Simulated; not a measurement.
# Nb2Cd6, LDA: a self-consistent calculation at fixed positions

Program: an electronic-structure code (development build), plane waves with its own PAW datasets. The cell is a known structure type with other elements put in, then strained and with its atoms displaced. It was generated, and needn't be a real material.

## Input

Lengths are in Å, energies in eV and positions fractional. Keys for the starting density, mixing and convergence are left out.

```yaml
crystal:
  lattice:
    - [6.447832, 0.081546, -0.131916]
    - [-3.153295, 5.186343, 0.085706]
    - [-0.098661, 0.017055, 4.60189]
  atoms:
    - { symbol: Nb, position: [0.311626, 0.651192, 0.236255] }
    - { symbol: Nb, position: [0.662817, 0.319674, 0.766] }
    - { symbol: Cd, position: [0.84463, 0.662223, 0.224915] }
    - { symbol: Cd, position: [0.21408, 0.840459, 0.78567] }
    - { symbol: Cd, position: [0.327743, 0.159131, 0.267202] }
    - { symbol: Cd, position: [0.164984, 0.304798, 0.734074] }
    - { symbol: Cd, position: [0.863347, 0.154685, 0.222638] }
    - { symbol: Cd, position: [0.700895, 0.855616, 0.762901] }
kpoints:
  mp_grid: { grid: [3, 4, 4], shift: [0.0, 0.0, 0.0] }
magnetization:
  spin_polarized: false
scf:
  occupations: { method: fermi_dirac, width: 0.081 }
  lower_state_search: "off"
hamiltonian:
  pseudopotentials: { kind: paw }
  xc: lda
basis:
  ecutwfc: 420
```

## Result

- Free energy: -57589.7166 eV per cell, -7198.7146 eV per atom (its zero depends on the PAW datasets)
- Energy extrapolated to zero smearing: -57589.6551 eV per cell
- Valence electrons: 146
- k-points at the start of the run: 26
- Spin: not polarised

Electrons near each atom are the smooth valence density's integral over a sphere (radii in Å: Nb 1.40, Cd 1.40). The spheres may overlap, only waves up to 11 Å⁻¹ are summed, and the values aren't ionic charges.

| Atom | Electrons |
|---|---|
| Nb 1 | 11.21 |
| Nb 2 | 11.16 |
| Cd 3 | 18.93 |
| Cd 4 | 19.04 |
| Cd 5 | 18.98 |
| Cd 6 | 18.97 |
| Cd 7 | 19.00 |
| Cd 8 | 18.95 |

Long-wave Fourier components of the smooth valence density, as its integral over the cell times exp(-iG·r), in electrons:

| h k l | d, Å | Re | Im |
|---|---|---|---|
| 1 0 0 | 5.550 | 11.1 | -3.93 |
| 1 -1 0 | 5.420 | 8.65 | 1.27 |
| 0 1 0 | 5.226 | 13.8 | -3.13 |
| 0 0 1 | 4.599 | 8.86 | -0.03 |
| 1 0 -1 | 3.598 | -6.13 | 10.4 |
| 1 -1 -1 | 3.577 | 8.20 | 1.16 |
| 1 0 1 | 3.487 | 11.5 | -1.19 |
| 0 1 1 | 3.467 | -6.81 | 10.7 |
| 1 -1 1 | 3.440 | -15.9 | -2.82 |
| 0 1 -1 | 3.438 | 10.0 | 1.55 |
| 2 -1 0 | 3.221 | -10.1 | 13.7 |
| 1 1 0 | 3.099 | -13.6 | -2.09 |
| 1 -2 0 | 3.031 | -11.8 | 12.3 |
| 2 0 0 | 2.775 | -48.9 | 9.69 |

This state isn't known to be the ground state.
